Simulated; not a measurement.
# LaCsNb2O7C, r2SCAN: a self-consistent calculation at fixed positions

Program: an electronic-structure code (development build), plane waves with its own PAW datasets. The cell is a crystal's, with a point defect. It was generated, and needn't be a real material.

## Input

Lengths are in Å, energies in eV and positions fractional. Keys for the starting density, mixing and convergence are left out.

```yaml
crystal:
  lattice:
    - [3.997783, 0.028044, -0.023942]
    - [0.028044, 4.100181, -0.017196]
    - [-0.06837, -0.049107, 11.732561]
  atoms:
    - { symbol: La, position: [0.979763, 0.003405, 0.998009] }
    - { symbol: Cs, position: [0.003816, 0.002715, 0.495181] }
    - { symbol: Nb, position: [0.499014, 0.503154, 0.202793] }
    - { symbol: Nb, position: [0.502926, 0.519389, 0.793535] }
    - { symbol: O, position: [0.987522, 0.493317, 0.162245] }
    - { symbol: O, position: [0.510698, 0.008623, 0.173515] }
    - { symbol: O, position: [0.011155, 0.498515, 0.840839] }
    - { symbol: O, position: [0.477512, 0.029539, 0.833011] }
    - { symbol: O, position: [0.508577, 0.480458, 0.350384] }
    - { symbol: O, position: [0.502966, 0.520905, 0.64213] }
    - { symbol: O, position: [0.497138, 0.491158, 0.003183] }
    - { symbol: C, position: [0.055239, 0.82335, 0.222426] }
kpoints:
  mp_grid: { grid: [5, 5, 2], shift: [0.5, 0.0, 0.5] }
magnetization:
  spin_polarized: false
scf:
  occupations: { method: fermi_dirac, width: 0.0352 }
  lower_state_search: "off"
hamiltonian:
  pseudopotentials: { kind: paw }
  xc: r2scan
basis:
  ecutwfc: 500
```

## Result

- Free energy: -25317.7303 eV per cell, -2109.8109 eV per atom (its zero depends on the PAW datasets)
- Energy extrapolated to zero smearing: -25317.7241 eV per cell
- Valence electrons: 92
- k-points at the start of the run: 25
- Spin: not polarised

Electrons near each atom are the smooth valence density's integral over a sphere (radii in Å: La 1.40, Cs 1.40, Nb 1.40, O 0.95, C 1.06). The spheres may overlap, only waves up to 11 Å⁻¹ are summed, and the values aren't ionic charges.

| Atom | Electrons |
|---|---|
| La 1 | 8.01 |
| Cs 2 | 6.68 |
| Nb 3 | 12.28 |
| Nb 4 | 11.75 |
| O 5 | 5.85 |
| O 6 | 5.69 |
| O 7 | 5.73 |
| O 8 | 5.71 |
| O 9 | 5.77 |
| O 10 | 5.72 |
| O 11 | 5.64 |
| C 12 | 3.65 |

Long-wave Fourier components of the smooth valence density, as its integral over the cell times exp(-iG·r), in electrons:

| h k l | d, Å | Re | Im |
|---|---|---|---|
| 0 0 1 | 11.732 | 20.1 | -4.33 |
| 0 0 2 | 5.866 | -14.6 | -0.87 |
| 0 1 0 | 4.100 | -20.8 | 1.84 |
| 1 0 0 | 3.997 | -19.6 | -0.34 |
| 0 0 3 | 3.910 | -18.3 | 3.24 |
| 0 1 -1 | 3.880 | -3.86 | 0.83 |
| 0 1 1 | 3.860 | -1.68 | -1.65 |
| 1 0 -1 | 3.797 | -2.05 | 2.39 |
| 1 0 1 | 3.770 | -0.93 | -2.01 |
| 0 1 -2 | 3.373 | 14.3 | -3.30 |
| 0 1 2 | 3.347 | 18.0 | -2.09 |
| 1 0 -2 | 3.321 | 16.0 | 1.04 |
| 1 0 2 | 3.285 | 17.7 | 1.38 |
| 0 0 4 | 2.933 | 1.32 | 1.48 |

This state isn't known to be the ground state.
